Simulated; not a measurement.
# Sn2Cd2Se8Li4, a composed functional: a self-consistent calculation at fixed positions

Program: an electronic-structure code (development build), plane waves with its own PAW datasets. The cell is a known structure type with other elements put in, then strained and with its atoms displaced. It was generated, and needn't be a real material.

## Input

Lengths are in Å, energies in eV and positions fractional. Keys for the starting density, mixing and convergence are left out.

```yaml
crystal:
  lattice:
    - [8.107691, -0.273204, -0.037536]
    - [-0.239306, 7.425072, 0.025737]
    - [-0.030614, 0.023965, 6.843026]
  atoms:
    - { symbol: Sn, position: [0.47885, 0.169815, 0.818573] }
    - { symbol: Sn, position: [0.022686, 0.825461, 0.328501] }
    - { symbol: Cd, position: [0.489931, 0.838696, 0.299958] }
    - { symbol: Cd, position: [0.015464, 0.176194, 0.801949] }
    - { symbol: Se, position: [0.485622, 0.1902, 0.172647] }
    - { symbol: Se, position: [0.012585, 0.836756, 0.661806] }
    - { symbol: Se, position: [0.519821, 0.853371, 0.699865] }
    - { symbol: Se, position: [0.043888, 0.184084, 0.234069] }
    - { symbol: Se, position: [0.240332, 0.326191, 0.677936] }
    - { symbol: Se, position: [0.221512, 0.655917, 0.163295] }
    - { symbol: Se, position: [0.723047, 0.363438, 0.700402] }
    - { symbol: Se, position: [0.763822, 0.691597, 0.182878] }
    - { symbol: Li, position: [0.297149, 0.360159, 0.32867] }
    - { symbol: Li, position: [0.259821, 0.694663, 0.797984] }
    - { symbol: Li, position: [0.736665, 0.357692, 0.298559] }
    - { symbol: Li, position: [0.767622, 0.678845, 0.811749] }
kpoints:
  mp_grid: { grid: [3, 3, 3], shift: [0.0, 0.0, 0.5] }
magnetization:
  spin_polarized: false
scf:
  occupations: { method: fermi_dirac }
  lower_state_search: "off"
hamiltonian:
  pseudopotentials: { kind: paw }
  xc: { exchange: { b88: 0.34, rpw86: 0.66 }, correlation: pbesol }
basis:
  ecutwfc: 420
```

## Result

- Free energy: -73594.8197 eV per cell, -4599.6762 eV per atom (its zero depends on the PAW datasets)
- Energy extrapolated to zero smearing: -73594.8194 eV per cell
- Valence electrons: 208
- k-points at the start of the run: 14
- Spin: not polarised

Electrons near each atom are the smooth valence density's integral over a sphere (radii in Å: Sn 1.40, Cd 1.40, Se 1.40, Li 1.40). The spheres may overlap, only waves up to 11 Å⁻¹ are summed, and the values aren't ionic charges.

| Atom | Electrons |
|---|---|
| Sn 1 | 12.41 |
| Sn 2 | 12.51 |
| Cd 3 | 18.68 |
| Cd 4 | 18.82 |
| Se 5 | 15.17 |
| Se 6 | 15.26 |
| Se 7 | 15.06 |
| Se 8 | 14.94 |
| Se 9 | 15.31 |
| Se 10 | 15.15 |
| Se 11 | 15.05 |
| Se 12 | 15.13 |
| Li 13 | 3.03 |
| Li 14 | 2.79 |
| Li 15 | 2.62 |
| Li 16 | 2.85 |

Long-wave Fourier components of the smooth valence density, as its integral over the cell times exp(-iG·r), in electrons:

| h k l | d, Å | Re | Im |
|---|---|---|---|
| 1 0 0 | 8.095 | 1.04 | -11.1 |
| 0 1 0 | 7.413 | 22.4 | -1.12 |
| 0 0 1 | 6.843 | -1.95 | 0.40 |
| 1 -1 0 | 5.655 | 6.29 | -0.89 |
| 1 1 0 | 5.296 | -11.6 | -8.24 |
| 1 0 -1 | 5.248 | -0.29 | -6.32 |
| 1 0 1 | 5.203 | -9.13 | 6.37 |
| 0 1 1 | 5.044 | 32.2 | -11.5 |
| 0 1 -1 | 5.012 | -40.0 | -13.1 |
| 1 -1 -1 | 4.383 | -3.87 | -6.52 |
| 1 -1 1 | 4.336 | -3.41 | 4.71 |
| 1 1 -1 | 4.190 | -8.07 | -3.11 |
| 1 1 1 | 4.186 | 1.04 | 8.88 |
| 2 0 0 | 4.047 | 40.9 | -17.3 |

This state isn't known to be the ground state.
